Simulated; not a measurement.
# PbCdRh2NiGe, a composed functional: a self-consistent calculation at fixed positions

Program: an electronic-structure code (development build), plane waves with its own PAW datasets. The cell is a stack of two films. It was generated, and needn't be a real material.

## Input

Lengths are in Å, energies in eV and positions fractional. Keys for the starting density, mixing and convergence are left out.

```yaml
crystal:
  lattice:
    - [3.95984, 0.004439, 0.001793]
    - [1.983884, 3.525866, -0.002685]
    - [0.003384, -0.007573, 7.473153]
  atoms:
    - { symbol: Pb, position: [0.56378, 0.307218, 0.41613] }
    - { symbol: Cd, position: [0.845846, 0.688259, 0.068665] }
    - { symbol: Rh, position: [0.219866, 0.020038, 0.242216] }
    - { symbol: Rh, position: [0.876844, 0.69578, 0.586963] }
    - { symbol: Ni, position: [0.013795, 0.17674, 0.701608] }
    - { symbol: Ge, position: [0.431029, 0.275549, 0.880821] }
kpoints:
  mp_grid: { grid: [5, 5, 3], shift: [0.0, 0.5, 0.5] }
magnetization:
  spin_polarized: false
scf:
  occupations: { method: fermi_dirac }
  lower_state_search: "off"
hamiltonian:
  pseudopotentials: { kind: paw }
  xc: { exchange: { b88: 0.12, rpbe: 0.88 }, correlation: pbe }
basis:
  ecutwfc: 420
```

## Result

- Free energy: -43154.9365 eV per cell, -7192.4894 eV per atom (its zero depends on the PAW datasets)
- Energy extrapolated to zero smearing: -43154.8752 eV per cell
- Valence electrons: 100
- k-points at the start of the run: 38
- Spin: not polarised

Electrons near each atom are the smooth valence density's integral over a sphere (radii in Å: Pb 1.40, Cd 1.40, Rh 1.40, Ni 1.38, Ge 1.40). The spheres may overlap, only waves up to 11 Å⁻¹ are summed, and the values aren't ionic charges.

| Atom | Electrons |
|---|---|
| Pb 1 | 12.39 |
| Cd 2 | 19.01 |
| Rh 3 | 16.41 |
| Rh 4 | 16.63 |
| Ni 5 | 18.15 |
| Ge 6 | 12.95 |

Long-wave Fourier components of the smooth valence density, as its integral over the cell times exp(-iG·r), in electrons:

| h k l | d, Å | Re | Im |
|---|---|---|---|
| 0 0 1 | 7.473 | -2.12 | 3.61 |
| 0 0 2 | 3.737 | -3.77 | -13.8 |
| 0 1 0 | 3.524 | 4.12 | -7.97 |
| 1 1 0 | 3.455 | -15.9 | -0.87 |
| 1 0 0 | 3.449 | 16.2 | 6.35 |
| 0 1 -1 | 3.190 | -15.0 | 10.2 |
| 0 1 1 | 3.185 | 11.8 | 0.83 |
| 1 1 -1 | 3.137 | -8.10 | 3.77 |
| 1 1 1 | 3.136 | -15.5 | 3.98 |
| 1 0 1 | 3.134 | -8.81 | 7.37 |
| 1 0 -1 | 3.129 | 0.64 | -11.6 |
| 0 1 -2 | 2.566 | -42.5 | 19.3 |
| 0 1 2 | 2.561 | 4.07 | 16.9 |
| 1 1 -2 | 2.537 | 0.57 | 10.2 |

This state isn't known to be the ground state.
